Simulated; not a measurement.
# Pb4Cr2O10, RPBE +U: a self-consistent calculation at fixed positions

Program: an electronic-structure code (development build), plane waves with its own PAW datasets. The cell matches entry 8103050 of the Crystallography Open Database, at 0.994 times its volume per atom.

## Input

Lengths are in Å, energies in eV and positions fractional. Keys for the starting density, mixing and convergence are left out.

```yaml
crystal:
  lattice:
    - [7.01701366, 2.84587481, 0.0]
    - [7.01701366, -2.84587481, 0.0]
    - [3.04611143, 0.0, -6.47654943]
  atoms:
    - { symbol: Pb, position: [0.02039, 0.02039, 0.73307] }
    - { symbol: Pb, position: [0.97961, 0.97961, 0.26693] }
    - { symbol: Pb, position: [0.35691, 0.35691, 0.11279] }
    - { symbol: Pb, position: [0.64309, 0.64309, 0.88721] }
    - { symbol: Cr, position: [0.32999, 0.32999, 0.6595] }
    - { symbol: Cr, position: [0.67001, 0.67001, 0.3405] }
    - { symbol: O, position: [0.4074, 0.4074, 0.4072] }
    - { symbol: O, position: [0.5926, 0.5926, 0.5928] }
    - { symbol: O, position: [0.2043, 0.2043, 0.7042] }
    - { symbol: O, position: [0.7957, 0.7957, 0.2958] }
    - { symbol: O, position: [0.5842, 0.1192, 0.7728] }
    - { symbol: O, position: [0.8808, 0.4158, 0.2272] }
    - { symbol: O, position: [0.4158, 0.8808, 0.2272] }
    - { symbol: O, position: [0.1192, 0.5842, 0.7728] }
    - { symbol: O, position: [0.2474, 0.7526, 0.0] }
    - { symbol: O, position: [0.7526, 0.2474, 0.0] }
kpoints:
  mp_grid: { grid: [4, 4, 3], shift: [0.0, 0.0, 0.5] }
magnetization:
  spin_polarized: false
scf:
  occupations: { method: cold, width: 0.0274 }
  lower_state_search: "off"
hamiltonian:
  pseudopotentials: { kind: paw }
  xc: rpbe
  hubbard:
    projectors: all-electron-ortho-atomic
    sites: [{ species: Cr, l: d, u_eff: 6.39 }]
basis:
  ecutwfc: 420
```

## Result

- Free energy: -60128.2623 eV per cell, -3758.0164 eV per atom (its zero depends on the PAW datasets)
- Energy extrapolated to zero smearing: -60128.2623 eV per cell
- Valence electrons: 144
- k-points at the start of the run: 17
- Spin: not polarised

Electrons near each atom are the smooth valence density's integral over a sphere (radii in Å: Pb 1.40, Cr 1.40, O 0.95). The spheres may overlap, only waves up to 11 Å⁻¹ are summed, and the values aren't ionic charges.

| Atom | Electrons |
|---|---|
| Pb 1 | 11.88 |
| Pb 2 | 11.88 |
| Pb 3 | 11.85 |
| Pb 4 | 11.85 |
| Cr 5 | 16.74 |
| Cr 6 | 16.74 |
| O 7 | 5.69 |
| O 8 | 5.69 |
| O 9 | 5.70 |
| O 10 | 5.70 |
| O 11 | 5.69 |
| O 12 | 5.69 |
| O 13 | 5.69 |
| O 14 | 5.69 |
| O 15 | 5.67 |
| O 16 | 5.67 |

Eigenvalues of the Hubbard occupation matrices (for one spin):

- Cr 5 3d: 0.42 0.42 0.44 0.45 0.45
- Cr 6 3d: 0.42 0.42 0.44 0.45 0.45

Long-wave Fourier components of the smooth valence density, as its integral over the cell times exp(-iG·r), in electrons:

| h k l | d, Å | Re | Im |
|---|---|---|---|
| 0 0 1 | 6.476 | 3.96 | 0.00 |
| 1 1 0 | 6.350 | 3.97 | 0.00 |
| 1 1 1 | 5.982 | 3.23 | 0.00 |
| 1 0 0 | 5.194 | -10.6 | 0.00 |
| 0 1 0 | 5.194 | -10.6 | 0.00 |
| 1 0 1 | 4.447 | 17.7 | 0.00 |
| 0 1 1 | 4.447 | 17.7 | 0.00 |
| 1 1 -1 | 3.798 | 16.7 | 0.00 |
| 0 1 -1 | 3.746 | -15.2 | 0.00 |
| 1 0 -1 | 3.746 | -15.2 | 0.00 |
| 1 1 2 | 3.563 | 26.3 | 0.00 |
| 2 1 1 | 3.547 | -9.66 | 0.00 |
| 1 2 1 | 3.547 | -9.66 | 0.00 |
| 2 2 1 | 3.500 | 28.1 | 0.00 |

This state isn't known to be the ground state.
